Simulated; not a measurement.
# Si2S2Hf2, a composed functional: a self-consistent calculation at fixed positions

Program: an electronic-structure code (development build), plane waves with its own PAW datasets. The cell matches entry 1538432 of the Crystallography Open Database, at 0.985 times its volume per atom.

## Input

Lengths are in Å, energies in eV and positions fractional. Keys for the starting density, mixing and convergence are left out.

```yaml
crystal:
  lattice:
    - [3.502713, 0.0, 0.0]
    - [0.0, 3.502713, 0.0]
    - [0.0, 0.0, 7.960711]
  atoms:
    - { symbol: Si, position: [0.0, 0.0, 0.0] }
    - { symbol: Si, position: [0.5, 0.5, 0.0] }
    - { symbol: S, position: [0.0, 0.5, 0.615] }
    - { symbol: S, position: [0.5, 0.0, 0.385] }
    - { symbol: Hf, position: [0.0, 0.5, 0.269] }
    - { symbol: Hf, position: [0.5, 0.0, 0.731] }
kpoints:
  mp_grid: { grid: [3, 3, 1], shift: [0, 0, 0] }
magnetization:
  spin_polarized: false
scf:
  occupations: { method: methfessel_paxton, width: 0.1065 }
hamiltonian:
  pseudopotentials: { kind: paw }
  xc: { exchange: pbesol, correlation: pbesol, exx: { coeff: 0.055 } }
basis:
  ecutwfc: 420
```

## Result

The hybrid ran on the mesh above. Its free energy and density were then corrected to a 5×5×3 mesh, by adding the change that a PBEsol run showed between the two meshes.

- Free energy: -34235.1043 eV per cell, -5705.8507 eV per atom (its zero depends on the PAW datasets)
- Valence electrons: 72
- k-points at the start of the run: 3
- Spin: not polarised

Electrons near each atom are the smooth valence density's integral over a sphere (radii in Å: Si 1.40, S 1.32, Hf 1.40). The spheres may overlap, only waves up to 11 Å⁻¹ are summed, and the values aren't ionic charges.

| Atom | Electrons |
|---|---|
| Si 1 | 3.72 |
| Si 2 | 3.72 |
| S 3 | 5.50 |
| S 4 | 5.50 |
| Hf 5 | 24.08 |
| Hf 6 | 24.08 |

Long-wave Fourier components of the smooth valence density, as its integral over the cell times exp(-iG·r), in electrons:

| h k l | d, Å | Re | Im |
|---|---|---|---|
| 0 0 1 | 7.961 | -7.02 | 0.00 |
| 0 0 2 | 3.980 | -34.5 | 0.00 |
| 0 1 1 | 3.206 | 0.00 | 32.1 |
| 0 1 -1 | 3.206 | 0.00 | -32.1 |
| 1 0 1 | 3.206 | 0.00 | -32.1 |
| 1 0 -1 | 3.206 | 0.00 | 32.1 |
| 0 0 3 | 2.654 | 14.6 | 0.00 |
| 0 1 2 | 2.630 | 0.00 | -3.37 |
| 0 1 -2 | 2.630 | 0.00 | 3.37 |
| 1 0 2 | 2.630 | 0.00 | 3.37 |
| 1 0 -2 | 2.630 | 0.00 | -3.37 |
| 1 1 0 | 2.477 | -32.5 | 0.00 |
| 1 -1 0 | 2.477 | -32.5 | 0.00 |
| 1 1 1 | 2.365 | 6.55 | 0.00 |

This state isn't known to be the ground state.
